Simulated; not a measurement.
# S3OsMn, r2SCAN: a self-consistent calculation at fixed positions

Program: an electronic-structure code (development build), plane waves with its own PAW datasets. The cell is a known structure type with other elements put in, at an estimated volume. It was generated, and needn't be a real material.

## Input

Lengths are in Å, energies in eV and positions fractional. Keys for the starting density, mixing and convergence are left out.

```yaml
crystal:
  lattice:
    - [4.28464771, 0.0, 0.0]
    - [0.0, 4.28464771, 0.0]
    - [0.0, 0.0, 4.28464771]
  atoms:
    - { symbol: S, position: [0.5, 0.0, 0.0] }
    - { symbol: S, position: [0.0, 0.5, 0.0] }
    - { symbol: S, position: [0.0, 0.0, 0.5] }
    - { symbol: Os, position: [0.5, 0.5, 0.5] }
    - { symbol: Mn, position: [0.0, 0.0, 0.0] }
kpoints:
  mp_grid: { grid: [4, 4, 4], shift: [0.0, 0.0, 0.0] }
magnetization:
  spin_polarized: false
scf:
  occupations: { method: fermi_dirac, width: 0.0128 }
  lower_state_search: "off"
hamiltonian:
  pseudopotentials: { kind: paw }
  xc: r2scan
basis:
  ecutwfc: 500
```

## Result

- Free energy: -18013.0453 eV per cell, -3602.6091 eV per atom (its zero depends on the PAW datasets)
- Energy extrapolated to zero smearing: -18013.0436 eV per cell
- Valence electrons: 49
- k-points at the start of the run: 10
- Spin: not polarised

Electrons near each atom are the smooth valence density's integral over a sphere (radii in Å: S 1.32, Os 1.40, Mn 1.40). The spheres may overlap, only waves up to 11 Å⁻¹ are summed, and the values aren't ionic charges.

| Atom | Electrons |
|---|---|
| S 1 | 5.47 |
| S 2 | 5.47 |
| S 3 | 5.47 |
| Os 4 | 14.25 |
| Mn 5 | 15.98 |

Long-wave Fourier components of the smooth valence density, as its integral over the cell times exp(-iG·r), in electrons:

| h k l | d, Å | Re | Im |
|---|---|---|---|
| 0 0 1 | 4.285 | 4.41 | 0.00 |
| 0 1 0 | 4.285 | 4.41 | 0.00 |
| 1 0 0 | 4.285 | 4.41 | 0.00 |
| 0 1 1 | 3.030 | 17.0 | 0.00 |
| 0 1 -1 | 3.030 | 17.0 | 0.00 |
| 1 0 1 | 3.030 | 17.0 | 0.00 |
| 1 0 -1 | 3.030 | 17.0 | 0.00 |
| 1 1 0 | 3.030 | 17.0 | 0.00 |
| 1 -1 0 | 3.030 | 17.0 | 0.00 |
| 1 1 1 | 2.474 | -3.19 | 0.00 |
| 1 1 -1 | 2.474 | -3.19 | 0.00 |
| 1 -1 1 | 2.474 | -3.19 | 0.00 |
| 1 -1 -1 | 2.474 | -3.19 | 0.00 |
| 0 0 2 | 2.142 | 17.0 | 0.00 |

This state isn't known to be the ground state.
